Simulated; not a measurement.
# Ag, r2SCAN: a self-consistent calculation at fixed positions

Program: an electronic-structure code (development build), plane waves with its own PAW datasets. The system is an isolated atom, molecule or cluster in a periodic box.

## Input

Lengths are in Å, energies in eV and positions fractional. Keys for the starting density, mixing and convergence are left out.

```yaml
crystal:
  lattice:
    - [7.111339, 0.0, 0.0]
    - [0.0, 7.111339, 0.0]
    - [0.0, 0.0, 7.111339]
  atoms:
    - { symbol: Ag, position: [0.5, 0.5, 0.5], spin: 1.0 }
kpoints:
  mp_grid: { grid: [1, 1, 1], shift: [0.0, 0.0, 0.0] }
magnetization:
  spin_polarized: true
scf:
  occupations: { method: fermi_dirac }
hamiltonian:
  pseudopotentials: { kind: paw }
  xc: r2scan
basis:
  ecutwfc: 500
```

## Result

- Free energy: -7601.1711 eV per cell, -7601.1711 eV per atom (its zero depends on the PAW datasets)
- Energy extrapolated to zero smearing: -7601.1704 eV per cell
- Valence electrons: 19
- k-points at the start of the run: 1
- Spin: collinear
- Total spin moment of the cell: about 1.0 μB

Electrons near each atom are the smooth valence density's integral over a sphere (radii in Å: Ag 1.40). The spheres may overlap, only waves up to 11 Å⁻¹ are summed, and the values aren't ionic charges. The spin moments are the program's own, from other spheres that don't overlap.

| Atom | Electrons | Spin moment, μB |
|---|---|---|
| Ag 1 | 17.80 | 0.95 |

Long-wave Fourier components of the smooth valence density, as its integral over the cell times exp(-iG·r), in electrons:

| h k l | d, Å | Re | Im |
|---|---|---|---|
| 0 0 1 | 7.111 | -17.5 | 0.00 |
| 0 1 0 | 7.111 | -17.5 | 0.00 |
| 1 0 0 | 7.111 | -17.5 | 0.00 |
| 0 1 1 | 5.029 | 16.2 | 0.00 |
| 0 1 -1 | 5.029 | 16.2 | 0.00 |
| 1 0 1 | 5.029 | 16.2 | 0.00 |
| 1 0 -1 | 5.029 | 16.2 | 0.00 |
| 1 1 0 | 5.029 | 16.2 | 0.00 |
| 1 -1 0 | 5.029 | 16.2 | 0.00 |
| 1 1 1 | 4.106 | -15.1 | 0.00 |
| 1 1 -1 | 4.106 | -15.1 | 0.00 |
| 1 -1 1 | 4.106 | -15.1 | 0.00 |
| 1 -1 -1 | 4.106 | -15.1 | 0.00 |
| 0 0 2 | 3.556 | 14.1 | 0.00 |

This state isn't known to be the ground state.
